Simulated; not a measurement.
# B6Th, r2SCAN: a self-consistent calculation at fixed positions

Program: an electronic-structure code (development build), plane waves with its own PAW datasets. The cell is strained, with displaced atoms. It was generated, and needn't be a real material.

## Input

Lengths are in Å, energies in eV and positions fractional. Keys for the starting density, mixing and convergence are left out.

```yaml
crystal:
  lattice:
    - [4.034106, -0.019109, 0.001523]
    - [-0.019109, 4.034504, 0.014612]
    - [0.001523, 0.014612, 4.022977]
  atoms:
    - { symbol: B, position: [0.220106, 0.498824, 0.473452] }
    - { symbol: B, position: [0.48756, 0.218728, 0.46168] }
    - { symbol: B, position: [0.804917, 0.48966, 0.467799] }
    - { symbol: B, position: [0.488579, 0.849988, 0.524703] }
    - { symbol: B, position: [0.503349, 0.520722, 0.200511] }
    - { symbol: B, position: [0.519481, 0.516593, 0.829472] }
    - { symbol: Th, position: [0.020133, 0.002514, 0.002062] }
kpoints:
  mp_grid: { grid: [5, 5, 5], shift: [0.0, 0.5, 0.5] }
magnetization:
  spin_polarized: true
scf:
  occupations: { method: fermi_dirac }
hamiltonian:
  pseudopotentials: { kind: paw }
  xc: r2scan
basis:
  ecutwfc: 500
```

## Result

- Free energy: -14185.8446 eV per cell, -2026.5492 eV per atom (its zero depends on the PAW datasets)
- Energy extrapolated to zero smearing: -14185.8153 eV per cell
- Valence electrons: 30
- k-points at the start of the run: 63
- Spin: collinear, with every site's spin moment under 0.01 μB

Electrons near each atom are the smooth valence density's integral over a sphere (radii in Å: B 1.15, Th 1.40). The spheres may overlap, only waves up to 11 Å⁻¹ are summed, and the values aren't ionic charges.

| Atom | Electrons |
|---|---|
| B 1 | 3.91 |
| B 2 | 4.14 |
| B 3 | 3.65 |
| B 4 | 3.59 |
| B 5 | 4.22 |
| B 6 | 3.57 |
| Th 7 | 8.59 |

Long-wave Fourier components of the smooth valence density, as its integral over the cell times exp(-iG·r), in electrons:

| h k l | d, Å | Re | Im |
|---|---|---|---|
| 0 1 0 | 4.034 | -0.26 | -0.13 |
| 1 0 0 | 4.034 | -0.86 | -0.91 |
| 0 0 1 | 4.023 | -0.13 | -1.18 |
| 1 -1 0 | 2.866 | 4.27 | -0.53 |
| 0 1 1 | 2.859 | 3.44 | 1.13 |
| 1 0 1 | 2.850 | 4.09 | 0.04 |
| 1 0 -1 | 2.847 | 4.29 | -0.14 |
| 1 1 0 | 2.839 | 4.20 | -0.75 |
| 0 1 -1 | 2.838 | 4.33 | -0.22 |
| 1 -1 -1 | 2.339 | 4.26 | 0.10 |
| 1 -1 1 | 2.329 | 3.69 | -0.14 |
| 1 1 1 | 2.326 | 4.23 | -0.72 |
| 1 1 -1 | 2.313 | 3.42 | -0.51 |
| 0 2 0 | 2.017 | 2.72 | 0.11 |

This state isn't known to be the ground state.
